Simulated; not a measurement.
# PdTe2, a composed functional: a self-consistent calculation at fixed positions

Program: an electronic-structure code (development build), plane waves with its own PAW datasets. The cell matches entry 1539191 of the Crystallography Open Database, at 0.973 times its volume per atom.

## Input

Lengths are in Å, energies in eV and positions fractional. Keys for the starting density, mixing and convergence are left out.

```yaml
crystal:
  lattice:
    - [3.99088531, 0.0, 0.0]
    - [-1.99544265, 3.45620774, 0.0]
    - [0.0, 0.0, 5.07084186]
  atoms:
    - { symbol: Pd, position: [0.0, 0.0, 0.0] }
    - { symbol: Te, position: [0.3333, 0.6667, 0.25] }
    - { symbol: Te, position: [0.6667, 0.3333, 0.75] }
kpoints:
  mp_grid: { grid: [3, 3, 2], shift: [0, 0, 0] }
magnetization:
  spin_polarized: false
scf:
  occupations: { method: fermi_dirac, width: 0.0238 }
hamiltonian:
  pseudopotentials: { kind: paw }
  xc: { preset: r2scan0, exx: 0.209 }
basis:
  ecutwfc: 500
```

## Result

The hybrid ran on the mesh above. Its free energy and density were then corrected to a 5×5×4 mesh, by adding the change that an r2SCAN run showed between the two meshes.

- Free energy: -20975.2428 eV per cell, -6991.7476 eV per atom (its zero depends on the PAW datasets)
- Valence electrons: 50
- k-points at the start of the run: 8
- Spin: not polarised

Electrons near each atom are the smooth valence density's integral over a sphere (radii in Å: Pd 1.40, Te 1.40). The spheres may overlap, only waves up to 11 Å⁻¹ are summed, and the values aren't ionic charges.

| Atom | Electrons |
|---|---|
| Pd 1 | 17.65 |
| Te 2 | 14.14 |
| Te 3 | 14.14 |

Long-wave Fourier components of the smooth valence density, as its integral over the cell times exp(-iG·r), in electrons:

| h k l | d, Å | Re | Im |
|---|---|---|---|
| 0 0 1 | 5.071 | 15.2 | 0.00 |
| 1 -1 0 | 3.456 | 2.43 | 0.00 |
| 1 0 0 | 3.456 | 2.44 | 0.00 |
| 0 1 0 | 3.456 | 2.44 | 0.00 |
| 1 -1 1 | 2.856 | 26.7 | 0.00 |
| 1 -1 -1 | 2.856 | -4.31 | 0.00 |
| 0 1 1 | 2.856 | 26.7 | 0.00 |
| 0 1 -1 | 2.856 | -4.32 | 0.00 |
| 1 0 1 | 2.856 | -4.32 | 0.00 |
| 1 0 -1 | 2.856 | 26.7 | 0.00 |
| 0 0 2 | 2.535 | -5.87 | 0.00 |
| 1 -1 2 | 2.044 | 13.7 | 0.00 |
| 1 -1 -2 | 2.044 | 13.7 | 0.00 |
| 0 1 2 | 2.044 | 13.7 | 0.00 |

This state isn't known to be the ground state.
